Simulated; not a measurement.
# S6La6B2C2, r2SCAN: a self-consistent calculation at fixed positions

Program: an electronic-structure code (development build), plane waves with its own PAW datasets. The cell is a known structure type with other elements put in, at an estimated volume, with no exact symmetry. It was generated, and needn't be a real material.

## Input

Lengths are in Å, energies in eV and positions fractional. Keys for the starting density, mixing and convergence are left out.

```yaml
crystal:
  lattice:
    - [7.76422989, 0.06381998, 0.02383544]
    - [0.03020203, 4.00790604, 0.00648417]
    - [-1.98022148, 0.00204043, 10.66210401]
  atoms:
    - { symbol: S, position: [0.653548, 0.683835, 0.616878] }
    - { symbol: S, position: [0.326943, 0.198183, 0.409085] }
    - { symbol: La, position: [0.278255, 0.717795, 0.586662] }
    - { symbol: La, position: [0.698144, 0.212322, 0.398157] }
    - { symbol: S, position: [0.097925, 0.232354, 0.129347] }
    - { symbol: S, position: [0.909979, 0.780865, 0.892794] }
    - { symbol: La, position: [0.597647, 0.294297, 0.781209] }
    - { symbol: La, position: [0.399235, 0.77557, 0.180828] }
    - { symbol: S, position: [0.022926, 0.277427, 0.62585] }
    - { symbol: S, position: [0.947277, 0.811508, 0.368751] }
    - { symbol: La, position: [0.20995, 0.231386, 0.905425] }
    - { symbol: La, position: [0.781367, 0.749003, 0.115835] }
    - { symbol: B, position: [0.538376, 0.246045, 0.026356] }
    - { symbol: B, position: [0.465581, 0.740772, 0.955347] }
    - { symbol: C, position: [0.392927, 0.743467, 0.828371] }
    - { symbol: C, position: [0.597186, 0.272392, 0.182983] }
kpoints:
  mp_grid: { grid: [3, 5, 2], shift: [0.0, 0.0, 0.0] }
magnetization:
  spin_polarized: false
scf:
  occupations: { method: fermi_dirac }
  lower_state_search: "off"
hamiltonian:
  pseudopotentials: { kind: paw }
  xc: r2scan
basis:
  ecutwfc: 500
```

## Result

- Free energy: -43857.8744 eV per cell, -2741.1172 eV per atom (its zero depends on the PAW datasets)
- Energy extrapolated to zero smearing: -43857.7842 eV per cell
- Valence electrons: 116
- k-points at the start of the run: 16
- Spin: not polarised

Electrons near each atom are the smooth valence density's integral over a sphere (radii in Å: S 1.32, La 1.40, B 1.15, C 1.06). The spheres may overlap, only waves up to 11 Å⁻¹ are summed, and the values aren't ionic charges.

| Atom | Electrons |
|---|---|
| S 1 | 5.50 |
| S 2 | 5.35 |
| La 3 | 8.25 |
| La 4 | 8.35 |
| S 5 | 5.36 |
| S 6 | 5.32 |
| La 7 | 8.36 |
| La 8 | 8.33 |
| S 9 | 5.27 |
| S 10 | 5.39 |
| La 11 | 8.29 |
| La 12 | 8.31 |
| B 13 | 2.90 |
| B 14 | 3.45 |
| C 15 | 4.11 |
| C 16 | 3.95 |

Long-wave Fourier components of the smooth valence density, as its integral over the cell times exp(-iG·r), in electrons:

| h k l | d, Å | Re | Im |
|---|---|---|---|
| 0 0 1 | 10.668 | 5.70 | -0.87 |
| 1 0 0 | 7.637 | -12.6 | -0.04 |
| 1 0 -1 | 6.816 | -8.57 | -0.31 |
| 1 0 1 | 5.741 | 4.59 | -1.59 |
| 0 0 2 | 5.334 | 0.22 | -2.60 |
| 1 0 -2 | 4.796 | 7.24 | -6.07 |
| 1 0 2 | 4.045 | 6.19 | -3.15 |
| 0 1 0 | 4.008 | 1.20 | -0.18 |
| 2 0 -1 | 3.820 | -0.61 | -0.41 |
| 2 0 0 | 3.819 | -5.12 | -1.25 |
| 0 1 1 | 3.756 | 1.28 | -4.37 |
| 0 1 -1 | 3.748 | 0.09 | 7.68 |
| 1 1 0 | 3.572 | 1.68 | -1.39 |
| 0 0 3 | 3.556 | -9.11 | -0.23 |

This state isn't known to be the ground state.
